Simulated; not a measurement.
# TbNaS2, a composed functional: a self-consistent calculation at fixed positions

Program: an electronic-structure code (development build), plane waves with its own PAW datasets. The cell is a known structure type with other elements put in, at an estimated volume. It was generated, and needn't be a real material.

## Input

Lengths are in Å, energies in eV and positions fractional. Keys for the starting density, mixing and convergence are left out.

```yaml
crystal:
  lattice:
    - [3.890974, 0.0, 0.0]
    - [-1.945487, 3.369684, 0.0]
    - [0.0, -2.246453, 6.616795]
  atoms:
    - { symbol: Tb, position: [0.5, 0.0, 0.5], spin: 6.0 }
    - { symbol: Na, position: [0.0, 0.0, 0.0] }
    - { symbol: S, position: [0.24146, 0.48292, 0.72438] }
    - { symbol: S, position: [0.75854, 0.51708, 0.27562] }
kpoints:
  mp_grid: { grid: [3, 3, 2], shift: [0, 0, 0] }
magnetization:
  spin_polarized: true
scf:
  occupations: { method: cold, width: 0.0881 }
hamiltonian:
  pseudopotentials: { kind: paw }
  xc: { exchange: pbe, correlation: pbe, exx: { coeff: 0.365 } }
basis:
  ecutwfc: 420
```

## Result

The hybrid ran on the mesh above. Its free energy and density were then corrected to a 5×6×3 mesh, by adding the change that a PBE run showed between the two meshes.

- Free energy: -13245.2661 eV per cell, -3311.3165 eV per atom (its zero depends on the PAW datasets)
- Valence electrons: 40
- k-points at the start of the run: 8
- Spin: collinear
- Total spin moment of the cell: about 6.0 μB

Electrons near each atom are the smooth valence density's integral over a sphere (radii in Å: Tb 1.40, Na 1.40, S 1.32). The spheres may overlap, only waves up to 11 Å⁻¹ are summed, and the values aren't ionic charges. The spin moments are the program's own, from other spheres that don't overlap.

| Atom | Electrons | Spin moment, μB |
|---|---|---|
| Tb 1 | 16.71 | 6.00 |
| Na 2 | 8.26 | 0.00 |
| S 3 | 5.50 | -0.02 |
| S 4 | 5.50 | -0.02 |

Long-wave Fourier components of the smooth valence density, as its integral over the cell times exp(-iG·r), in electrons:

| h k l | d, Å | Re | Im |
|---|---|---|---|
| 0 0 1 | 6.617 | -10.0 | 0.00 |
| 0 1 -1 | 3.322 | -5.02 | 0.00 |
| 1 0 0 | 3.322 | -5.02 | 0.00 |
| 1 -1 0 | 3.322 | -5.02 | 0.00 |
| 0 0 2 | 3.308 | 13.2 | 0.00 |
| 0 1 0 | 3.191 | 12.8 | 0.00 |
| 1 0 -1 | 3.191 | 12.8 | 0.00 |
| 1 -1 1 | 3.191 | 12.8 | 0.00 |
| 0 1 -2 | 2.788 | 21.9 | 0.00 |
| 1 0 1 | 2.788 | 21.9 | 0.00 |
| 1 -1 -1 | 2.788 | 21.9 | 0.00 |
| 0 1 1 | 2.569 | -2.76 | 0.00 |
| 1 0 -2 | 2.569 | -2.76 | 0.00 |
| 1 -1 2 | 2.569 | -2.76 | 0.00 |

This state isn't known to be the ground state. An open f shell has many self-consistent states, and a run often ends in a higher one.
